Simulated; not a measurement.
# Al2CaGe2, r2SCAN: a self-consistent calculation at fixed positions

Program: an electronic-structure code (development build), plane waves with its own PAW datasets. The cell is a known structure type with other elements put in, at an estimated volume. It was generated, and needn't be a real material.

## Input

Lengths are in Å, energies in eV and positions fractional. Keys for the starting density, mixing and convergence are left out.

```yaml
crystal:
  lattice:
    - [4.161482, 0.0, 0.0]
    - [-2.080741, 3.603953, 0.0]
    - [0.0, 0.0, 6.617356]
  atoms:
    - { symbol: Al, position: [0.3333, 0.6667, 0.6415] }
    - { symbol: Al, position: [0.6667, 0.3333, 0.3585] }
    - { symbol: Ca, position: [0.0, 0.0, 0.0] }
    - { symbol: Ge, position: [0.3333, 0.6667, 0.25137] }
    - { symbol: Ge, position: [0.6667, 0.3333, 0.74863] }
kpoints:
  mp_grid: { grid: [5, 5, 3], shift: [0.0, 0.0, 0.0] }
magnetization:
  spin_polarized: false
scf:
  occupations: { method: fermi_dirac }
  lower_state_search: "off"
hamiltonian:
  pseudopotentials: { kind: paw }
  xc: r2scan
basis:
  ecutwfc: 500
```

## Result

- Free energy: -11510.4362 eV per cell, -2302.0872 eV per atom (its zero depends on the PAW datasets)
- Energy extrapolated to zero smearing: -11510.4232 eV per cell
- Valence electrons: 44
- k-points at the start of the run: 24
- Spin: not polarised

Electrons near each atom are the smooth valence density's integral over a sphere (radii in Å: Al 1.40, Ca 1.40, Ge 1.40). The spheres may overlap, only waves up to 11 Å⁻¹ are summed, and the values aren't ionic charges.

| Atom | Electrons |
|---|---|
| Al 1 | 2.21 |
| Al 2 | 2.21 |
| Ca 3 | 8.53 |
| Ge 4 | 13.31 |
| Ge 5 | 13.31 |

Long-wave Fourier components of the smooth valence density, as its integral over the cell times exp(-iG·r), in electrons:

| h k l | d, Å | Re | Im |
|---|---|---|---|
| 0 0 1 | 6.617 | 5.68 | 0.00 |
| 1 0 0 | 3.604 | -5.26 | 0.00 |
| 0 1 0 | 3.604 | -5.26 | 0.00 |
| 1 -1 0 | 3.604 | -5.27 | 0.00 |
| 0 0 2 | 3.309 | -14.8 | 0.00 |
| 0 1 1 | 3.165 | 23.0 | 0.00 |
| 0 1 -1 | 3.165 | -10.3 | 0.00 |
| 1 0 1 | 3.165 | -10.3 | 0.00 |
| 1 0 -1 | 3.165 | 23.0 | 0.00 |
| 1 -1 1 | 3.165 | 23.0 | 0.00 |
| 1 -1 -1 | 3.165 | -10.3 | 0.00 |
| 0 1 2 | 2.437 | 13.0 | 0.00 |
| 0 1 -2 | 2.437 | 13.2 | 0.00 |
| 1 0 2 | 2.437 | 13.2 | 0.00 |

This state isn't known to be the ground state.
